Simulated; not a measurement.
# Cs3Ga9, r2SCAN with spin-orbit coupling: a self-consistent calculation at fixed positions

Program: an electronic-structure code (development build), plane waves with its own PAW datasets. The cell matches entry 1525535 of the Crystallography Open Database, at 1.018 times its volume per atom.

## Input

Lengths are in Å, energies in eV and positions fractional. Keys for the starting density, mixing and convergence are left out.

```yaml
crystal:
  lattice:
    - [0.0, 6.43028, 0.0]
    - [6.43028, 0.0, 0.0]
    - [3.21514, 3.21514, -7.960653]
  atoms:
    - { symbol: Cs, position: [0.0, 0.0, 0.0] }
    - { symbol: Ga, position: [0.606, 0.299, 0.788] }
    - { symbol: Ga, position: [0.701, 0.394, 0.212] }
    - { symbol: Ga, position: [0.606, 0.913, 0.788] }
    - { symbol: Ga, position: [0.087, 0.394, 0.212] }
    - { symbol: Ga, position: [0.5, 0.5, 0.0] }
    - { symbol: Ga, position: [0.776, 0.562, 0.448] }
    - { symbol: Ga, position: [0.438, 0.224, 0.552] }
    - { symbol: Ga, position: [0.776, 0.99, 0.448] }
    - { symbol: Ga, position: [0.01, 0.224, 0.552] }
    - { symbol: Cs, position: [0.367, 0.867, 0.266] }
    - { symbol: Cs, position: [0.133, 0.633, 0.734] }
kpoints:
  mp_grid: { grid: [3, 3, 3], shift: [0.0, 0.0, 0.5] }
magnetization:
  noncollinear: true
  spin_orbit: true
scf:
  occupations: { method: fermi_dirac }
hamiltonian:
  pseudopotentials: { kind: paw_fr }
  xc: r2scan
basis:
  ecutwfc: 500
```

## Result

- Free energy: -51111.8315 eV per cell, -4259.3193 eV per atom (its zero depends on the PAW datasets)
- Energy extrapolated to zero smearing: -51111.8183 eV per cell
- Valence electrons: 144
- k-points at the start of the run: 27 (the crystal's symmetry wasn't imposed)
- Spin: spinor wavefunctions, with every site's spin moment under 0.01 μB

Electrons near each atom are the smooth valence density's integral over a sphere (radii in Å: Cs 1.40, Ga 1.40). The spheres may overlap, only waves up to 11 Å⁻¹ are summed, and the values aren't ionic charges.

| Atom | Electrons |
|---|---|
| Cs 1 | 6.70 |
| Ga 2 | 11.96 |
| Ga 3 | 11.96 |
| Ga 4 | 11.96 |
| Ga 5 | 11.96 |
| Ga 6 | 12.01 |
| Ga 7 | 11.88 |
| Ga 8 | 11.88 |
| Ga 9 | 11.88 |
| Ga 10 | 11.88 |
| Cs 11 | 6.72 |
| Cs 12 | 6.72 |

Long-wave Fourier components of the smooth valence density, as its integral over the cell times exp(-iG·r), in electrons:

| h k l | d, Å | Re | Im |
|---|---|---|---|
| 0 0 1 | 7.961 | -16.5 | 0.00 |
| 0 1 0 | 5.962 | -12.5 | -27.7 |
| 0 1 1 | 5.962 | -12.5 | 27.7 |
| 1 0 0 | 5.962 | -12.5 | 27.7 |
| 1 0 1 | 5.962 | -12.5 | -27.7 |
| 1 1 1 | 4.547 | 0.15 | 0.00 |
| 1 -1 0 | 4.547 | 0.15 | 0.00 |
| 0 1 2 | 4.093 | -12.3 | 5.92 |
| 0 1 -1 | 4.093 | -12.3 | -5.92 |
| 1 0 2 | 4.093 | -12.3 | -5.92 |
| 1 0 -1 | 4.093 | -12.3 | 5.92 |
| 0 0 2 | 3.980 | 2.01 | 0.00 |
| 1 1 0 | 3.948 | 3.48 | 0.00 |
| 1 1 2 | 3.948 | 3.48 | 0.00 |

This state isn't known to be the ground state.
